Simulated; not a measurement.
# Rb2Tl2, PBE: a self-consistent calculation at fixed positions

Program: an electronic-structure code (development build), plane waves with its own PAW datasets. The cell is a known structure type with other elements put in, at an estimated volume. It was generated, and needn't be a real material.

## Input

Lengths are in Å, energies in eV and positions fractional. Keys for the starting density, mixing and convergence are left out.

```yaml
crystal:
  lattice:
    - [0.0, 4.248682, 4.248682]
    - [4.248682, 0.0, 4.248682]
    - [4.248682, 4.248682, 0.0]
  atoms:
    - { symbol: Rb, position: [0.125, 0.125, 0.125] }
    - { symbol: Rb, position: [0.875, 0.875, 0.875] }
    - { symbol: Tl, position: [0.375, 0.375, 0.375] }
    - { symbol: Tl, position: [0.625, 0.625, 0.625] }
kpoints:
  mp_grid: { grid: [4, 4, 4], shift: [0.0, 0.0, 0.0] }
magnetization:
  spin_polarized: false
scf:
  occupations: { method: fermi_dirac }
  lower_state_search: "off"
hamiltonian:
  pseudopotentials: { kind: paw }
  xc: pbe
basis:
  ecutwfc: 420
```

## Result

- Free energy: -29423.0850 eV per cell, -7355.7712 eV per atom (its zero depends on the PAW datasets)
- Energy extrapolated to zero smearing: -29423.0424 eV per cell
- Valence electrons: 44
- k-points at the start of the run: 8
- Spin: not polarised

Electrons near each atom are the smooth valence density's integral over a sphere (radii in Å: Rb 1.40, Tl 1.40). The spheres may overlap, only waves up to 11 Å⁻¹ are summed, and the values aren't ionic charges.

| Atom | Electrons |
|---|---|
| Rb 1 | 7.48 |
| Rb 2 | 7.48 |
| Tl 3 | 11.23 |
| Tl 4 | 11.23 |

Long-wave Fourier components of the smooth valence density, as its integral over the cell times exp(-iG·r), in electrons:

| h k l | d, Å | Re | Im |
|---|---|---|---|
| 0 0 1 | 4.906 | -5.27 | 0.00 |
| 0 1 0 | 4.906 | -5.27 | 0.00 |
| 1 0 0 | 4.906 | -5.27 | 0.00 |
| 1 1 1 | 4.906 | 5.27 | 0.00 |
| 0 1 -1 | 3.004 | 22.0 | 0.00 |
| 1 0 -1 | 3.004 | 22.0 | 0.00 |
| 1 1 2 | 3.004 | -22.0 | 0.00 |
| 1 2 1 | 3.004 | -22.0 | 0.00 |
| 1 -1 0 | 3.004 | 22.0 | 0.00 |
| 2 1 1 | 3.004 | -22.0 | 0.00 |
| 0 1 2 | 2.562 | 3.30 | 0.00 |
| 0 2 1 | 2.562 | 3.30 | 0.00 |
| 1 0 2 | 2.562 | 3.30 | 0.00 |
| 1 1 -1 | 2.562 | -3.30 | 0.00 |

This state isn't known to be the ground state.
